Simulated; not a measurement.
# Bi2Pd4O8Li2, PBE: a self-consistent calculation at fixed positions

Program: an electronic-structure code (development build), plane waves with its own PAW datasets. The cell matches entry 1000075 of the Crystallography Open Database, at 1.023 times its volume per atom.

## Input

Lengths are in Å, energies in eV and positions fractional. Keys for the starting density, mixing and convergence are left out.

```yaml
crystal:
  lattice:
    - [6.964155, 0.0, 0.0]
    - [0.0, 6.964155, 0.0]
    - [0.0, 0.0, 4.389265]
  atoms:
    - { symbol: Bi, position: [0.25, 0.25, 0.4956] }
    - { symbol: Bi, position: [0.75, 0.75, 0.5044] }
    - { symbol: Pd, position: [0.0, 0.0, 0.0] }
    - { symbol: Pd, position: [0.5, 0.0, 0.0] }
    - { symbol: Pd, position: [0.5, 0.5, 0.0] }
    - { symbol: Pd, position: [0.0, 0.5, 0.0] }
    - { symbol: O, position: [0.25, 0.9778, 0.235] }
    - { symbol: O, position: [0.5222, 0.25, 0.235] }
    - { symbol: O, position: [0.25, 0.5222, 0.235] }
    - { symbol: O, position: [0.9778, 0.25, 0.235] }
    - { symbol: O, position: [0.75, 0.0222, 0.765] }
    - { symbol: O, position: [0.0222, 0.75, 0.765] }
    - { symbol: O, position: [0.75, 0.4778, 0.765] }
    - { symbol: O, position: [0.4778, 0.75, 0.765] }
    - { symbol: Li, position: [0.75, 0.25, 0.5] }
    - { symbol: Li, position: [0.25, 0.75, 0.5] }
kpoints:
  mp_grid: { grid: [3, 3, 4], shift: [0.0, 0.0, 0.5] }
magnetization:
  spin_polarized: false
scf:
  occupations: { method: fermi_dirac }
  lower_state_search: "off"
hamiltonian:
  pseudopotentials: { kind: paw }
  xc: pbe
basis:
  ecutwfc: 420
```

## Result

- Free energy: -57630.0711 eV per cell, -3601.8794 eV per atom (its zero depends on the PAW datasets)
- Energy extrapolated to zero smearing: -57630.0680 eV per cell
- Valence electrons: 156
- k-points at the start of the run: 6
- Spin: not polarised

Electrons near each atom are the smooth valence density's integral over a sphere (radii in Å: Bi 1.40, Pd 1.40, O 0.95, Li 1.40). The spheres may overlap, only waves up to 11 Å⁻¹ are summed, and the values aren't ionic charges.

| Atom | Electrons |
|---|---|
| Bi 1 | 12.85 |
| Bi 2 | 12.85 |
| Pd 3 | 17.57 |
| Pd 4 | 17.57 |
| Pd 5 | 17.57 |
| Pd 6 | 17.57 |
| O 7 | 5.67 |
| O 8 | 5.67 |
| O 9 | 5.67 |
| O 10 | 5.67 |
| O 11 | 5.67 |
| O 12 | 5.67 |
| O 13 | 5.67 |
| O 14 | 5.67 |
| Li 15 | 3.62 |
| Li 16 | 3.62 |

Long-wave Fourier components of the smooth valence density, as its integral over the cell times exp(-iG·r), in electrons:

| h k l | d, Å | Re | Im |
|---|---|---|---|
| 1 1 0 | 4.924 | -11.8 | 0.00 |
| 1 -1 0 | 4.924 | 11.8 | 0.00 |
| 0 0 1 | 4.389 | 35.8 | 0.00 |
| 0 1 1 | 3.713 | -17.3 | 0.00 |
| 0 1 -1 | 3.713 | 17.3 | 0.00 |
| 1 0 1 | 3.713 | -17.3 | 0.00 |
| 1 0 -1 | 3.713 | 17.3 | 0.00 |
| 0 2 0 | 3.482 | 28.3 | 0.00 |
| 2 0 0 | 3.482 | 28.3 | 0.00 |
| 1 1 1 | 3.277 | 13.5 | 0.00 |
| 1 1 -1 | 3.277 | 13.5 | 0.00 |
| 1 -1 1 | 3.277 | -13.5 | 0.00 |
| 1 -1 -1 | 3.277 | -13.5 | 0.00 |
| 0 2 1 | 2.728 | 60.4 | 0.00 |

This state isn't known to be the ground state.
